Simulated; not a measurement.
# Pb2Sb2O4Cl2, r2SCAN: a self-consistent calculation at fixed positions

Program: an electronic-structure code (development build), plane waves with its own PAW datasets. The cell is strained, with displaced atoms. It was generated, and needn't be a real material.

## Input

Lengths are in Å, energies in eV and positions fractional. Keys for the starting density, mixing and convergence are left out.

```yaml
crystal:
  lattice:
    - [5.615351, 0.011418, -0.034622]
    - [2.795199, -6.1074, 0.003519]
    - [0.033664, 0.018535, -5.614033]
  atoms:
    - { symbol: Pb, position: [0.378242, 0.239278, 0.749581] }
    - { symbol: Pb, position: [0.612427, 0.765997, 0.246282] }
    - { symbol: Sb, position: [0.083338, 0.839952, 0.741354] }
    - { symbol: Sb, position: [0.917783, 0.154082, 0.249994] }
    - { symbol: O, position: [0.217567, 0.000443, 0.005154] }
    - { symbol: O, position: [0.782034, 0.991236, 0.496422] }
    - { symbol: O, position: [0.782452, 0.999262, 0.997592] }
    - { symbol: O, position: [0.223271, 0.001851, 0.499223] }
    - { symbol: Cl, position: [0.745239, 0.512105, 0.746117] }
    - { symbol: Cl, position: [0.265025, 0.492428, 0.247939] }
kpoints:
  mp_grid: { grid: [4, 3, 3], shift: [0.5, 0.5, 0.5] }
magnetization:
  spin_polarized: false
scf:
  occupations: { method: fermi_dirac }
  lower_state_search: "off"
hamiltonian:
  pseudopotentials: { kind: paw }
  xc: r2scan
basis:
  ecutwfc: 500
```

## Result

- Free energy: -41285.2862 eV per cell, -4128.5286 eV per atom (its zero depends on the PAW datasets)
- Energy extrapolated to zero smearing: -41285.2862 eV per cell
- Valence electrons: 96
- k-points at the start of the run: 18
- Spin: not polarised

Electrons near each atom are the smooth valence density's integral over a sphere (radii in Å: Pb 1.40, Sb 1.40, O 0.95, Cl 1.28). The spheres may overlap, only waves up to 11 Å⁻¹ are summed, and the values aren't ionic charges.

| Atom | Electrons |
|---|---|
| Pb 1 | 11.74 |
| Pb 2 | 11.76 |
| Sb 3 | 13.13 |
| Sb 4 | 13.20 |
| O 5 | 5.72 |
| O 6 | 5.72 |
| O 7 | 5.72 |
| O 8 | 5.72 |
| Cl 9 | 6.20 |
| Cl 10 | 6.20 |

Long-wave Fourier components of the smooth valence density, as its integral over the cell times exp(-iG·r), in electrons:

| h k l | d, Å | Re | Im |
|---|---|---|---|
| 0 1 0 | 6.113 | 26.4 | 0.66 |
| 0 0 1 | 5.614 | -0.49 | -0.29 |
| 1 0 0 | 5.110 | 8.26 | -0.53 |
| 1 1 0 | 5.095 | 9.37 | 0.12 |
| 0 1 -1 | 4.149 | -0.67 | 0.41 |
| 0 1 1 | 4.121 | 0.23 | -1.35 |
| 1 0 1 | 3.805 | 12.8 | 0.84 |
| 1 1 1 | 3.788 | -12.8 | -1.02 |
| 1 1 -1 | 3.757 | 12.5 | 0.53 |
| 1 0 -1 | 3.753 | -13.6 | -0.26 |
| 1 -1 0 | 3.304 | 15.8 | 0.34 |
| 1 2 0 | 3.292 | 15.4 | 0.02 |
| 0 2 0 | 3.057 | 3.30 | 0.43 |
| 1 -1 1 | 2.864 | 34.5 | 0.76 |

This state isn't known to be the ground state.
